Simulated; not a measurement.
# Co2Ge6Ce2, PBE: a self-consistent calculation at fixed positions

Program: an electronic-structure code (development build), plane waves with its own PAW datasets. The cell is a crystal's, with a point defect. It was generated, and needn't be a real material.

## Input

Lengths are in Å, energies in eV and positions fractional. Keys for the starting density, mixing and convergence are left out.

```yaml
crystal:
  lattice:
    - [-1.955842, 2.040255, 4.764846]
    - [4.27014, -0.015152, 0.164163]
    - [1.925539, 6.260537, -4.839577]
  atoms:
    - { symbol: Co, position: [0.992046, 0.001091, 0.992274] }
    - { symbol: Ge, position: [0.50303, 0.034135, 0.503902] }
    - { symbol: Ce, position: [0.012935, 0.331465, 0.331702] }
    - { symbol: Ce, position: [0.490008, 0.349659, 0.815598] }
    - { symbol: Co, position: [0.165828, 0.771734, 0.600844] }
    - { symbol: Ge, position: [0.660806, 0.764858, 0.120903] }
    - { symbol: Ge, position: [0.402383, 0.080701, 0.19679] }
    - { symbol: Ge, position: [0.897553, 0.105059, 0.699117] }
    - { symbol: Ge, position: [0.142034, 0.611224, 0.95055] }
    - { symbol: Ge, position: [0.662271, 0.594555, 0.447109] }
kpoints:
  mp_grid: { grid: [4, 5, 3], shift: [0.0, 0.5, 0.5] }
magnetization:
  spin_polarized: false
scf:
  occupations: { method: fermi_dirac }
  lower_state_search: "off"
hamiltonian:
  pseudopotentials: { kind: paw }
  xc: pbe
basis:
  ecutwfc: 420
```

## Result

- Free energy: -49175.3940 eV per cell, -4917.5394 eV per atom (its zero depends on the PAW datasets)
- Energy extrapolated to zero smearing: -49175.2006 eV per cell
- Valence electrons: 142
- k-points at the start of the run: 31
- Spin: not polarised

Electrons near each atom are the smooth valence density's integral over a sphere (radii in Å: Co 1.39, Ge 1.40, Ce 1.40). The spheres may overlap, only waves up to 11 Å⁻¹ are summed, and the values aren't ionic charges.

| Atom | Electrons |
|---|---|
| Co 1 | 17.25 |
| Ge 2 | 13.80 |
| Ce 3 | 9.44 |
| Ce 4 | 9.39 |
| Co 5 | 16.89 |
| Ge 6 | 13.24 |
| Ge 7 | 13.22 |
| Ge 8 | 13.30 |
| Ge 9 | 13.16 |
| Ge 10 | 13.30 |

Long-wave Fourier components of the smooth valence density, as its integral over the cell times exp(-iG·r), in electrons:

| h k l | d, Å | Re | Im |
|---|---|---|---|
| 0 0 1 | 7.680 | -1.10 | 1.97 |
| 1 0 0 | 5.061 | 5.53 | -2.02 |
| 1 0 -1 | 4.854 | 8.36 | -21.8 |
| 0 1 0 | 4.016 | 21.7 | 12.5 |
| 0 0 2 | 3.840 | 22.2 | -13.5 |
| 1 -1 -1 | 3.796 | 23.0 | 14.9 |
| 1 0 1 | 3.792 | 22.5 | 13.9 |
| 0 1 1 | 3.754 | 4.00 | 1.10 |
| 1 -1 0 | 3.677 | -0.32 | -4.13 |
| 1 0 -2 | 3.541 | 9.29 | -3.98 |
| 0 1 -1 | 3.392 | 3.20 | 0.32 |
| 1 -1 -2 | 3.182 | 1.11 | -10.6 |
| 1 -1 1 | 2.982 | 14.6 | 3.61 |
| 0 1 2 | 2.964 | 14.3 | -0.28 |

This state isn't known to be the ground state.
